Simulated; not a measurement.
# Nd2As4Mn2, a composed functional: a self-consistent calculation at fixed positions

Program: an electronic-structure code (development build), plane waves with its own PAW datasets. The cell is a known structure type with other elements put in, at an estimated volume. It was generated, and needn't be a real material.

## Input

Lengths are in Å, energies in eV and positions fractional. Keys for the starting density, mixing and convergence are left out.

```yaml
crystal:
  lattice:
    - [3.91509461, 0.0, 0.0]
    - [0.0, 3.91509461, 0.0]
    - [0.0, 0.0, 9.9367737]
  atoms:
    - { symbol: Nd, position: [0.25, 0.25, 0.23803] }
    - { symbol: Nd, position: [0.75, 0.75, 0.76197] }
    - { symbol: As, position: [0.75, 0.25, 0.0] }
    - { symbol: As, position: [0.25, 0.75, 0.0] }
    - { symbol: As, position: [0.75, 0.75, 0.34006] }
    - { symbol: As, position: [0.25, 0.25, 0.65994] }
    - { symbol: Mn, position: [0.75, 0.25, 0.5] }
    - { symbol: Mn, position: [0.25, 0.75, 0.5] }
kpoints:
  mp_grid: { grid: [5, 5, 2], shift: [0.5, 0.5, 0.5] }
magnetization:
  spin_polarized: false
scf:
  occupations: { method: cold, width: 0.2328 }
  lower_state_search: "off"
hamiltonian:
  pseudopotentials: { kind: paw }
  xc: { exchange: { slater: 0.42, rpw86: 0.58 }, correlation: pbe }
basis:
  ecutwfc: 420
```

## Result

- Free energy: -41573.4091 eV per cell, -5196.6761 eV per atom (its zero depends on the PAW datasets)
- Energy extrapolated to zero smearing: -41573.2685 eV per cell
- Valence electrons: 118
- k-points at the start of the run: 6
- Spin: not polarised

Electrons near each atom are the smooth valence density's integral over a sphere (radii in Å: Nd 1.40, As 1.40, Mn 1.40). The spheres may overlap, only waves up to 11 Å⁻¹ are summed, and the values aren't ionic charges.

| Atom | Electrons |
|---|---|
| Nd 1 | 11.60 |
| Nd 2 | 11.60 |
| As 3 | 14.03 |
| As 4 | 14.03 |
| As 5 | 14.34 |
| As 6 | 14.34 |
| Mn 7 | 14.61 |
| Mn 8 | 14.61 |

Long-wave Fourier components of the smooth valence density, as its integral over the cell times exp(-iG·r), in electrons:

| h k l | d, Å | Re | Im |
|---|---|---|---|
| 0 0 1 | 9.937 | -13.6 | 0.00 |
| 0 0 2 | 4.968 | 20.3 | 0.00 |
| 0 1 1 | 3.643 | 2.86 | 0.00 |
| 0 1 -1 | 3.643 | -2.86 | 0.00 |
| 1 0 1 | 3.643 | 2.86 | 0.00 |
| 1 0 -1 | 3.643 | -2.86 | 0.00 |
| 0 0 3 | 3.312 | 17.2 | 0.00 |
| 0 1 2 | 3.075 | -20.4 | 0.00 |
| 0 1 -2 | 3.075 | 20.4 | 0.00 |
| 1 0 2 | 3.075 | -20.4 | 0.00 |
| 1 0 -2 | 3.075 | 20.4 | 0.00 |
| 1 1 0 | 2.768 | 8.09 | 0.00 |
| 1 -1 0 | 2.768 | -8.09 | 0.00 |
| 1 1 1 | 2.667 | 8.41 | 0.00 |

This state isn't known to be the ground state.
